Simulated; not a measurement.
# Cl7Tl2PdHg2I, PBE: a self-consistent calculation at fixed positions

Program: an electronic-structure code (development build), plane waves with its own PAW datasets. The cell is a crystal's, with a point defect. It was generated, and needn't be a real material.

## Input

Lengths are in Å, energies in eV and positions fractional. Keys for the starting density, mixing and convergence are left out.

```yaml
crystal:
  lattice:
    - [5.670615, 3.417174, 0.005495]
    - [5.667475, -3.411873, -0.101815]
    - [3.298779, -0.145277, -9.202997]
  atoms:
    - { symbol: Cl, position: [0.917648, 0.914928, 0.692321] }
    - { symbol: Cl, position: [0.082299, 0.082839, 0.302901] }
    - { symbol: Tl, position: [0.39882, 0.402775, 0.83728] }
    - { symbol: Tl, position: [0.598972, 0.605441, 0.165301] }
    - { symbol: Pd, position: [0.997097, 0.996491, 0.999689] }
    - { symbol: Cl, position: [0.342202, 0.354969, 0.498281] }
    - { symbol: Cl, position: [0.648293, 0.655985, 0.504388] }
    - { symbol: Hg, position: [0.137755, 0.125286, 0.601873] }
    - { symbol: Hg, position: [0.872108, 0.870482, 0.400739] }
    - { symbol: Cl, position: [0.891896, 0.381042, 0.873932] }
    - { symbol: Cl, position: [0.633954, 0.106815, 0.118257] }
    - { symbol: I, position: [0.112042, 0.624268, 0.123878] }
    - { symbol: Cl, position: [0.370492, 0.906289, 0.871209] }
kpoints:
  mp_grid: { grid: [3, 3, 2], shift: [0.5, 0.5, 0.5] }
magnetization:
  spin_polarized: false
scf:
  occupations: { method: fermi_dirac }
  lower_state_search: "off"
hamiltonian:
  pseudopotentials: { kind: paw }
  xc: pbe
basis:
  ecutwfc: 420
```

## Result

- Free energy: -72564.9735 eV per cell, -5581.9210 eV per atom (its zero depends on the PAW datasets)
- Energy extrapolated to zero smearing: -72564.9731 eV per cell
- Valence electrons: 150
- k-points at the start of the run: 9
- Spin: not polarised

Electrons near each atom are the smooth valence density's integral over a sphere (radii in Å: Cl 1.28, Tl 1.40, Pd 1.40, Hg 1.40, I 1.40). The spheres may overlap, only waves up to 11 Å⁻¹ are summed, and the values aren't ionic charges.

| Atom | Electrons |
|---|---|
| Cl 1 | 6.23 |
| Cl 2 | 6.26 |
| Tl 3 | 11.12 |
| Tl 4 | 11.13 |
| Pd 5 | 17.79 |
| Cl 6 | 6.22 |
| Cl 7 | 6.21 |
| Hg 8 | 18.58 |
| Hg 9 | 18.62 |
| Cl 10 | 6.24 |
| Cl 11 | 6.28 |
| I 12 | 15.37 |
| Cl 13 | 6.23 |

Long-wave Fourier components of the smooth valence density, as its integral over the cell times exp(-iG·r), in electrons:

| h k l | d, Å | Re | Im |
|---|---|---|---|
| 0 0 1 | 9.171 | 6.76 | -5.97 |
| 1 0 0 | 5.776 | 32.9 | -6.30 |
| 0 1 0 | 5.715 | 20.7 | 7.25 |
| 1 1 1 | 5.500 | 35.9 | 6.39 |
| 0 1 1 | 5.391 | 12.1 | 8.25 |
| 1 1 0 | 5.320 | 18.0 | 9.10 |
| 1 0 1 | 5.286 | 13.6 | -7.94 |
| 0 0 2 | 4.586 | 18.0 | -8.38 |
| 1 0 -1 | 4.568 | -18.2 | 1.79 |
| 0 1 -1 | 4.446 | -34.1 | -0.67 |
| 1 1 2 | 4.281 | -8.16 | 3.14 |
| 1 1 -1 | 4.036 | 3.37 | 6.39 |
| 0 1 2 | 4.017 | 13.5 | 5.19 |
| 1 0 2 | 3.911 | 2.08 | -4.81 |

This state isn't known to be the ground state.
